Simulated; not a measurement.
# ReRb2F6, PBE +U with spin-orbit coupling: a self-consistent calculation at fixed positions

Program: an electronic-structure code (development build), plane waves with its own PAW datasets. The cell is a known structure type with other elements put in, at an estimated volume. It was generated, and needn't be a real material.

## Input

Lengths are in Å, energies in eV and positions fractional. Keys for the starting density, mixing and convergence are left out.

```yaml
crystal:
  lattice:
    - [0.0, 4.31153525, 4.31153525]
    - [4.31153525, 0.0, 4.31153525]
    - [4.31153525, 4.31153525, 0.0]
  atoms:
    - { symbol: Re, position: [0.0, 0.0, 0.0] }
    - { symbol: Rb, position: [0.25, 0.25, 0.25] }
    - { symbol: Rb, position: [0.75, 0.75, 0.75] }
    - { symbol: F, position: [0.771998791, 0.228001209, 0.228001209] }
    - { symbol: F, position: [0.228001209, 0.771998791, 0.771998791] }
    - { symbol: F, position: [0.228001209, 0.771998791, 0.228001209] }
    - { symbol: F, position: [0.771998791, 0.228001209, 0.771998791] }
    - { symbol: F, position: [0.228001209, 0.228001209, 0.771998791] }
    - { symbol: F, position: [0.771998791, 0.771998791, 0.228001209] }
kpoints:
  mp_grid: { grid: [4, 4, 4], shift: [0.0, 0.0, 0.0] }
magnetization:
  noncollinear: true
  spin_orbit: true
scf:
  occupations: { method: fermi_dirac, width: 0.0442 }
hamiltonian:
  pseudopotentials: { kind: paw_fr }
  xc: pbe
  hubbard:
    projectors: all-electron-ortho-atomic
    sites: [{ species: Re, l: d, u_eff: 2.75 }]
basis:
  ecutwfc: 420
```

## Result

- Free energy: -22283.3963 eV per cell, -2475.9329 eV per atom (its zero depends on the PAW datasets)
- Energy extrapolated to zero smearing: -22283.3671 eV per cell
- Valence electrons: 75
- k-points at the start of the run: 36 (the crystal's symmetry wasn't imposed)
- Spin: spinor wavefunctions, with every site's spin moment under 0.01 μB

Electrons near each atom are the smooth valence density's integral over a sphere (radii in Å: Re 1.40, Rb 1.40, F 0.96). The spheres may overlap, only waves up to 11 Å⁻¹ are summed, and the values aren't ionic charges.

| Atom | Electrons |
|---|---|
| Re 1 | 14.13 |
| Rb 2 | 7.45 |
| Rb 3 | 7.45 |
| F 4 | 6.72 |
| F 5 | 6.72 |
| F 6 | 6.72 |
| F 7 | 6.72 |
| F 8 | 6.72 |
| F 9 | 6.72 |

Eigenvalues of the Hubbard occupation matrices (spin and orbital together):

- Re 1 5d: 0.20 0.20 0.29 0.29 0.29 0.29 0.64 0.64 0.99 0.99

Long-wave Fourier components of the smooth valence density, as the integral over the cell of the density times exp(-iG·r), in electrons:

| h k l | d, Å | Re | Im |
|---|---|---|---|
| 0 0 1 | 4.979 | 16.8 | 0.00 |
| 0 1 0 | 4.979 | 16.8 | 0.00 |
| 1 0 0 | 4.979 | 16.8 | 0.00 |
| 1 1 1 | 4.979 | 16.8 | 0.00 |
| 0 1 1 | 4.311 | 12.0 | 0.00 |
| 1 0 1 | 4.311 | 11.9 | 0.00 |
| 1 1 0 | 4.311 | 11.9 | 0.00 |
| 0 1 -1 | 3.049 | 6.49 | 0.00 |
| 1 0 -1 | 3.049 | 6.52 | 0.00 |
| 1 1 2 | 3.049 | 6.52 | 0.00 |
| 1 2 1 | 3.049 | 6.52 | 0.00 |
| 1 -1 0 | 3.049 | 6.52 | 0.00 |
| 2 1 1 | 3.049 | 6.49 | 0.00 |
| 0 1 2 | 2.600 | 5.63 | 0.00 |

A later search on this cell and these settings reached a state 145 meV per atom lower, so the state above isn't the ground state.
